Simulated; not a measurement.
# Co2Li2F4, LDA with spin-orbit coupling: a self-consistent calculation at fixed positions

Program: an electronic-structure code (development build), plane waves with its own PAW datasets. The cell is a known structure type with other elements put in, at an estimated volume. It was generated, and needn't be a real material.

## Input

Lengths are in Å, energies in eV and positions fractional. Keys for the starting density, mixing and convergence are left out.

```yaml
crystal:
  lattice:
    - [1.54483976, 0.89191426, 4.87664767]
    - [-1.54483876, 2.67574377, 0.0]
    - [4.63451728, -0.89191426, -4.87664767]
  atoms:
    - { symbol: Co, position: [0.0, 0.0, 0.0], spin: 3, spin_axis: [0.2975, 0.17176, 0.93914] }
    - { symbol: Co, position: [0.5, 0.0, 0.5], spin: 3, spin_axis: [0.2975, 0.17176, 0.93914] }
    - { symbol: Li, position: [0.0, 0.5, 0.5] }
    - { symbol: Li, position: [0.5, 0.5, 0.0] }
    - { symbol: F, position: [0.0, 0.75, 0.25] }
    - { symbol: F, position: [0.5, 0.75, 0.75] }
    - { symbol: F, position: [0.0, 0.25, 0.75] }
    - { symbol: F, position: [0.5, 0.25, 0.25] }
kpoints:
  mp_grid: { grid: [4, 7, 4], shift: [0.0, 0.0, 0.0] }
magnetization:
  noncollinear: true
  spin_orbit: true
scf:
  occupations: { method: fermi_dirac, width: 0.0654 }
hamiltonian:
  pseudopotentials: { kind: paw_fr }
  xc: lda
basis:
  ecutwfc: 420
```

## Result

- Free energy: -13705.0686 eV per cell, -1713.1336 eV per atom (its zero depends on the PAW datasets)
- Energy extrapolated to zero smearing: -13705.0387 eV per cell
- Valence electrons: 68
- k-points at the start of the run: 58
- Spin: spinor wavefunctions
- Total spin moment of the cell: about (0.1, 0.1, 4.3) μB

Electrons near each atom are the smooth valence density's integral over a sphere (radii in Å: Co 1.39, Li 1.40, F 0.96). The spheres may overlap, only waves up to 11 Å⁻¹ are summed, and the values aren't ionic charges. The spin moments are the program's own, under a smooth weight round each atom that overlaps its neighbours', so an atom can show some of a neighbour's spin and they needn't add up to the total.

| Atom | Electrons | Spin moment (x, y, z), μB |
|---|---|---|
| Co 1 | 16.42 | 0.04, 0.03, 1.95 |
| Co 2 | 16.42 | 0.04, 0.03, 1.95 |
| Li 3 | 2.93 | 0.00, 0.00, 0.01 |
| Li 4 | 2.93 | 0.00, 0.00, 0.01 |
| F 5 | 6.71 | 0.00, 0.00, 0.17 |
| F 6 | 6.71 | 0.00, 0.00, 0.17 |
| F 7 | 6.71 | 0.00, 0.00, 0.17 |
| F 8 | 6.71 | 0.00, 0.00, 0.17 |

Long-wave Fourier components of the smooth valence density, as its integral over the cell times exp(-iG·r), in electrons:

| h k l | d, Å | Re | Im |
|---|---|---|---|
| 1 0 -1 | 4.877 | 25.2 | 0.00 |
| 0 1 0 | 2.632 | 20.1 | 0.00 |
| 1 0 1 | 2.632 | 20.1 | 0.00 |
| 0 1 -2 | 2.632 | 20.1 | 0.00 |
| 1 1 -1 | 2.513 | 6.80 | 0.00 |
| 0 0 2 | 2.513 | 6.80 | 0.00 |
| 1 -1 1 | 2.513 | 6.80 | 0.00 |
| 2 0 -2 | 2.438 | 6.73 | 0.00 |
| 1 -1 -1 | 2.159 | 40.8 | 0.00 |
| 2 0 0 | 2.159 | 40.8 | 0.00 |
| 1 1 -3 | 2.159 | 40.8 | 0.00 |
| 2 1 -2 | 1.975 | 16.3 | 0.00 |
| 1 0 -3 | 1.975 | 16.3 | 0.00 |
| 2 -1 0 | 1.975 | 16.3 | 0.00 |

This state isn't known to be the ground state.
